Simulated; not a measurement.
# AlO2Cu, revPBE0: a self-consistent calculation at fixed positions

Program: an electronic-structure code (development build), plane waves with its own PAW datasets. The cell matches entry 1537362 of the Crystallography Open Database, at 1.024 times its volume per atom.

## Input

Lengths are in Å, energies in eV and positions fractional. Keys for the starting density, mixing and convergence are left out.

```yaml
crystal:
  lattice:
    - [5.94216512, 0.0, 0.0]
    - [5.24174349, 2.79883435, 0.0]
    - [5.24174349, 1.31177125, 2.47238816]
  atoms:
    - { symbol: Al, position: [0.5, 0.5, 0.5] }
    - { symbol: O, position: [0.12, 0.12, 0.12] }
    - { symbol: O, position: [0.88, 0.88, 0.88] }
    - { symbol: Cu, position: [0.0, 0.0, 0.0], spin: 1.0 }
kpoints:
  mp_grid: { grid: [4, 4, 4], shift: [0, 0, 0] }
magnetization:
  spin_polarized: true
scf:
  occupations: { method: fermi_dirac }
hamiltonian:
  pseudopotentials: { kind: paw }
  xc: revpbe0
basis:
  ecutwfc: 420
```

## Result

The hybrid ran on the mesh above. Its free energy and density were then corrected to a 7×7×7 mesh, by adding the change that a revPBE run showed between the two meshes.

- Free energy: -8305.8878 eV per cell, -2076.4720 eV per atom (its zero depends on the PAW datasets)
- Valence electrons: 34
- k-points at the start of the run: 13
- Spin: collinear, with every site's spin moment under 0.01 μB

Electrons near each atom are the smooth valence density's integral over a sphere (radii in Å: Al 1.40, O 0.95, Cu 1.40). The spheres may overlap, only waves up to 11 Å⁻¹ are summed, and the values aren't ionic charges.

| Atom | Electrons |
|---|---|
| Al 1 | 4.62 |
| O 2 | 5.93 |
| O 3 | 5.93 |
| Cu 4 | 18.38 |

Long-wave Fourier components of the smooth valence density, as its integral over the cell times exp(-iG·r), in electrons:

| h k l | d, Å | Re | Im |
|---|---|---|---|
| 1 1 1 | 5.704 | 8.42 | 0.00 |
| 2 2 2 | 2.852 | 13.0 | 0.00 |
| 0 1 0 | 2.472 | 18.8 | 0.00 |
| 0 0 1 | 2.472 | 18.8 | 0.00 |
| 1 0 0 | 2.472 | 18.8 | 0.00 |
| 1 0 1 | 2.398 | 13.6 | 0.00 |
| 1 1 0 | 2.398 | 13.6 | 0.00 |
| 0 1 1 | 2.398 | 13.6 | 0.00 |
| 1 1 2 | 2.158 | 5.38 | 0.00 |
| 2 1 1 | 2.158 | 5.38 | 0.00 |
| 1 2 1 | 2.158 | 5.38 | 0.00 |
| 2 1 2 | 2.018 | 6.59 | 0.00 |
| 2 2 1 | 2.018 | 6.59 | 0.00 |
| 1 2 2 | 2.018 | 6.59 | 0.00 |

This state isn't known to be the ground state.
